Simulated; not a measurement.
# Gd2B4Co4, r2SCAN: a self-consistent calculation at fixed positions

Program: an electronic-structure code (development build), plane waves with its own PAW datasets. The cell matches entry 1510993 of the Crystallography Open Database, at 1.006 times its volume per atom.

## Input

Lengths are in Å, energies in eV and positions fractional. Keys for the starting density, mixing and convergence are left out.

```yaml
crystal:
  lattice:
    - [0.0, 3.58043549, 0.0]
    - [1.79021774, -1.79021774, 4.77992647]
    - [-3.58043549, 0.0, 9.55985294]
  atoms:
    - { symbol: Gd, position: [0.0, 0.0, 0.0] }
    - { symbol: Gd, position: [0.5, 0.0, 0.5] }
    - { symbol: B, position: [0.1875, 0.375, 0.1875] }
    - { symbol: B, position: [0.6875, 0.375, 0.6875] }
    - { symbol: B, position: [0.3125, 0.625, 0.3125] }
    - { symbol: B, position: [0.8125, 0.625, 0.8125] }
    - { symbol: Co, position: [0.125, 0.25, 0.625] }
    - { symbol: Co, position: [0.625, 0.25, 0.125] }
    - { symbol: Co, position: [0.375, 0.75, 0.875] }
    - { symbol: Co, position: [0.875, 0.75, 0.375] }
kpoints:
  mp_grid: { grid: [6, 5, 3], shift: [0.5, 0.5, 0.0] }
magnetization:
  spin_polarized: true
scf:
  occupations: { method: fermi_dirac }
hamiltonian:
  pseudopotentials: { kind: paw }
  xc: r2scan
basis:
  ecutwfc: 500
```

## Result

- Free energy: -39848.1842 eV per cell, -3984.8184 eV per atom (its zero depends on the PAW datasets)
- Energy extrapolated to zero smearing: -39848.0858 eV per cell
- Valence electrons: 116
- k-points at the start of the run: 45
- Spin: collinear
- Total spin moment of the cell: about 14.3 μB

Electrons near each atom are the smooth valence density's integral over a sphere (radii in Å: Gd 1.40, B 1.15, Co 1.39). The spheres may overlap, only waves up to 11 Å⁻¹ are summed, and the values aren't ionic charges. The spin moments are the program's own, from other spheres that don't overlap.

| Atom | Electrons | Spin moment, μB |
|---|---|---|
| Gd 1 | 15.78 | 7.03 |
| Gd 2 | 15.78 | 7.03 |
| B 3 | 2.79 | -0.01 |
| B 4 | 2.79 | -0.01 |
| B 5 | 2.79 | -0.01 |
| B 6 | 2.79 | -0.01 |
| Co 7 | 17.17 | -0.04 |
| Co 8 | 17.17 | -0.04 |
| Co 9 | 17.17 | -0.04 |
| Co 10 | 17.17 | -0.04 |

Long-wave Fourier components of the smooth valence density, as its integral over the cell times exp(-iG·r), in electrons:

| h k l | d, Å | Re | Im |
|---|---|---|---|
| 0 1 2 | 4.780 | -31.9 | 0.00 |
| 1 0 1 | 3.353 | 18.2 | 0.00 |
| 1 -1 -1 | 3.353 | 18.2 | 0.00 |
| 0 0 2 | 3.353 | 18.2 | 0.00 |
| 0 1 0 | 3.353 | 18.2 | 0.00 |
| 1 0 -1 | 2.532 | -24.1 | 0.00 |
| 1 -1 1 | 2.532 | -24.1 | 0.00 |
| 0 2 4 | 2.390 | 56.7 | 0.00 |
| 1 1 3 | 2.380 | 18.8 | 0.00 |
| 1 -2 -3 | 2.380 | 18.8 | 0.00 |
| 0 1 4 | 2.380 | 18.8 | 0.00 |
| 0 2 2 | 2.380 | 18.8 | 0.00 |
| 1 0 3 | 2.237 | 57.0 | 0.00 |
| 1 -1 -3 | 2.237 | 57.0 | 0.00 |

This state isn't known to be the ground state.
